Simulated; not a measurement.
# Sn2F4, r2SCAN0: a self-consistent calculation at fixed positions

Program: an electronic-structure code (development build), plane waves with its own PAW datasets. The cell is a known structure type with other elements put in, at an estimated volume. It was generated, and needn't be a real material.

## Input

Lengths are in Å, energies in eV and positions fractional. Keys for the starting density, mixing and convergence are left out.

```yaml
crystal:
  lattice:
    - [5.068281, 0.0, 0.0]
    - [0.0, 5.068281, 0.0]
    - [0.0, 0.0, 3.407742]
  atoms:
    - { symbol: Sn, position: [0.0, 0.0, 0.0] }
    - { symbol: Sn, position: [0.5, 0.5, 0.5] }
    - { symbol: F, position: [0.307, 0.307, 0.0] }
    - { symbol: F, position: [0.193, 0.807, 0.5] }
    - { symbol: F, position: [0.693, 0.693, 0.0] }
    - { symbol: F, position: [0.807, 0.193, 0.5] }
kpoints:
  mp_grid: { grid: [2, 2, 3], shift: [0, 0, 0] }
magnetization:
  spin_polarized: false
scf:
  occupations: { method: cold, width: 0.0244 }
hamiltonian:
  pseudopotentials: { kind: paw }
  xc: r2scan0
basis:
  ecutwfc: 500
```

## Result

The hybrid ran on the mesh above. Its free energy and density were then corrected to a 4×4×5 mesh, by adding the change that an r2SCAN run showed between the two meshes.

- Free energy: -15313.3435 eV per cell, -2552.2239 eV per atom (its zero depends on the PAW datasets)
- Valence electrons: 56
- k-points at the start of the run: 6
- Spin: not polarised

Electrons near each atom are the smooth valence density's integral over a sphere (radii in Å: Sn 1.40, F 0.96). The spheres may overlap, only waves up to 11 Å⁻¹ are summed, and the values aren't ionic charges.

| Atom | Electrons |
|---|---|
| Sn 1 | 12.29 |
| Sn 2 | 12.29 |
| F 3 | 6.82 |
| F 4 | 6.82 |
| F 5 | 6.82 |
| F 6 | 6.82 |

Long-wave Fourier components of the smooth valence density, as its integral over the cell times exp(-iG·r), in electrons:

| h k l | d, Å | Re | Im |
|---|---|---|---|
| 1 1 0 | 3.584 | 21.4 | 0.00 |
| 1 -1 0 | 3.584 | 21.4 | 0.00 |
| 0 1 1 | 2.828 | 8.02 | 0.00 |
| 0 1 -1 | 2.828 | 8.02 | 0.00 |
| 1 0 1 | 2.828 | 8.02 | 0.00 |
| 1 0 -1 | 2.828 | 8.02 | 0.00 |
| 0 2 0 | 2.534 | -0.97 | 0.00 |
| 2 0 0 | 2.534 | -0.97 | 0.00 |
| 1 1 1 | 2.470 | -17.2 | 0.00 |
| 1 1 -1 | 2.470 | -17.2 | 0.00 |
| 1 -1 1 | 2.470 | 17.2 | 0.00 |
| 1 -1 -1 | 2.470 | 17.2 | 0.00 |
| 1 2 0 | 2.267 | 11.2 | 0.00 |
| 1 -2 0 | 2.267 | -11.2 | 0.00 |

This state isn't known to be the ground state.
